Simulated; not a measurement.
# AuNaCr4O8, r2SCAN: a self-consistent calculation at fixed positions

Program: an electronic-structure code (development build), plane waves with its own PAW datasets. The cell is a known structure type with other elements put in, then strained and with its atoms displaced. It was generated, and needn't be a real material.

## Input

Lengths are in Å, energies in eV and positions fractional. Keys for the starting density, mixing and convergence are left out.

```yaml
crystal:
  lattice:
    - [0.088458, 5.04928, 0.044872]
    - [5.075451, 0.088458, 0.143302]
    - [2.396261, 2.510723, -6.34225]
  atoms:
    - { symbol: Au, position: [0.994689, 0.998855, 0.988423] }
    - { symbol: Na, position: [0.502342, 0.495798, 0.009758] }
    - { symbol: Cr, position: [0.602072, 0.130382, 0.767701] }
    - { symbol: Cr, position: [0.121036, 0.615043, 0.757502] }
    - { symbol: Cr, position: [0.376361, 0.886629, 0.228515] }
    - { symbol: Cr, position: [0.900174, 0.38379, 0.241857] }
    - { symbol: O, position: [0.360461, 0.363272, 0.291375] }
    - { symbol: O, position: [0.661854, 0.655433, 0.690534] }
    - { symbol: O, position: [0.252137, 0.255379, 0.484298] }
    - { symbol: O, position: [0.731213, 0.72875, 0.515723] }
    - { symbol: O, position: [0.226783, 0.225892, 0.001391] }
    - { symbol: O, position: [0.238828, 0.760753, 0.997615] }
    - { symbol: O, position: [0.733915, 0.765402, 0.006491] }
    - { symbol: O, position: [0.763585, 0.239167, 0.000132] }
kpoints:
  mp_grid: { grid: [4, 4, 3], shift: [0.0, 0.0, 0.0] }
magnetization:
  spin_polarized: false
scf:
  occupations: { method: tetrahedron }
  lower_state_search: "off"
hamiltonian:
  pseudopotentials: { kind: paw }
  xc: r2scan
total_charge: -2
basis:
  ecutwfc: 500
```

## Result

- Free energy: -32670.5445 eV per cell, -2333.6103 eV per atom (its zero depends on the PAW datasets)
- Valence electrons: 134
- k-points at the start of the run: 26
- Spin: not polarised

Electrons near each atom are the smooth valence density's integral over a sphere (radii in Å: Au 1.40, Na 1.40, Cr 1.40, O 0.95). The spheres may overlap, only waves up to 11 Å⁻¹ are summed, and the values aren't ionic charges.

| Atom | Electrons |
|---|---|
| Au 1 | 21.00 |
| Na 2 | 10.92 |
| Cr 3 | 13.03 |
| Cr 4 | 12.95 |
| Cr 5 | 13.05 |
| Cr 6 | 12.95 |
| O 7 | 6.13 |
| O 8 | 6.47 |
| O 9 | 6.01 |
| O 10 | 6.42 |
| O 11 | 6.02 |
| O 12 | 6.06 |
| O 13 | 6.00 |
| O 14 | 6.12 |

Long-wave Fourier components of the smooth valence density, as its integral over the cell times exp(-iG·r), in electrons:

| h k l | d, Å | Re | Im |
|---|---|---|---|
| 0 0 1 | 6.428 | 37.2 | 0.34 |
| 0 1 0 | 4.808 | 1.62 | -0.73 |
| 1 0 0 | 4.724 | 1.91 | -1.38 |
| 1 0 1 | 4.671 | 0.65 | -0.02 |
| 0 1 1 | 4.626 | 5.10 | 0.72 |
| 1 1 1 | 3.638 | -1.75 | 0.91 |
| 1 -1 0 | 3.516 | -1.66 | -0.06 |
| 0 1 -1 | 3.367 | 18.0 | -1.47 |
| 1 0 -1 | 3.293 | 15.1 | -0.34 |
| 1 0 2 | 3.240 | 13.6 | 5.56 |
| 1 1 0 | 3.240 | 3.13 | -1.25 |
| 0 0 2 | 3.214 | 0.93 | -0.70 |
| 0 1 2 | 3.184 | 19.3 | 3.44 |
| 1 -1 1 | 3.122 | 5.81 | 0.81 |

This state isn't known to be the ground state.
